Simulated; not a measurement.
# RbNbO3, revPBE0: a self-consistent calculation at fixed positions

Program: an electronic-structure code (development build), plane waves with its own PAW datasets. The cell is strained, with displaced atoms. It was generated, and needn't be a real material.

## Input

Lengths are in Å, energies in eV and positions fractional. Keys for the starting density, mixing and convergence are left out.

```yaml
crystal:
  lattice:
    - [-3.868167, -0.008808, -0.051441]
    - [0.031362, -2.888377, 2.930828]
    - [0.04421, 2.854173, 2.896867]
  atoms:
    - { symbol: Rb, position: [0.986785, 0.039091, 0.025775] }
    - { symbol: Nb, position: [0.479387, 0.505199, 0.522092], spin: 1.0 }
    - { symbol: O, position: [0.020047, 0.484283, 0.448707] }
    - { symbol: O, position: [0.457581, 0.99172, 0.481474] }
    - { symbol: O, position: [0.516513, 0.49221, 0.985979] }
kpoints:
  mp_grid: { grid: [3, 3, 3], shift: [0, 0, 0] }
magnetization:
  spin_polarized: true
scf:
  occupations: { method: fermi_dirac }
hamiltonian:
  pseudopotentials: { kind: paw }
  xc: revpbe0
basis:
  ecutwfc: 420
```

## Result

The hybrid ran on the mesh above. Its free energy and density were then corrected to a 5×5×5 mesh, by adding the change that a revPBE run showed between the two meshes.

- Free energy: -9539.6859 eV per cell, -1907.9372 eV per atom (its zero depends on the PAW datasets)
- Valence electrons: 40
- k-points at the start of the run: 14
- Spin: collinear, with every site's spin moment under 0.01 μB

Electrons near each atom are the smooth valence density's integral over a sphere (radii in Å: Rb 1.40, Nb 1.40, O 0.95). The spheres may overlap, only waves up to 11 Å⁻¹ are summed, and the values aren't ionic charges.

| Atom | Electrons |
|---|---|
| Rb 1 | 7.63 |
| Nb 2 | 12.03 |
| O 3 | 5.88 |
| O 4 | 5.76 |
| O 5 | 5.80 |

Long-wave Fourier components of the smooth valence density, as the integral over the cell of the density times exp(-iG·r), in electrons:

| h k l | d, Å | Re | Im |
|---|---|---|---|
| 0 1 0 | 4.114 | -8.12 | -1.61 |
| 0 0 1 | 4.066 | -7.69 | -1.51 |
| 1 0 0 | 3.867 | -7.65 | -2.12 |
| 0 1 1 | 2.913 | 5.20 | -2.26 |
| 0 1 -1 | 2.871 | 5.61 | -0.17 |
| 1 -1 0 | 2.839 | 5.53 | 1.69 |
| 1 0 -1 | 2.833 | 5.79 | 6.04 |
| 1 1 0 | 2.797 | 5.66 | -1.47 |
| 1 0 1 | 2.772 | 5.20 | 0.50 |
| 1 -1 -1 | 2.357 | 8.35 | -2.68 |
| 1 1 -1 | 2.311 | 8.69 | -2.20 |
| 1 -1 1 | 2.300 | 8.61 | 1.62 |
| 1 1 1 | 2.298 | 8.24 | 2.07 |
| 0 2 0 | 2.057 | 15.2 | 0.10 |

This state isn't known to be the ground state.
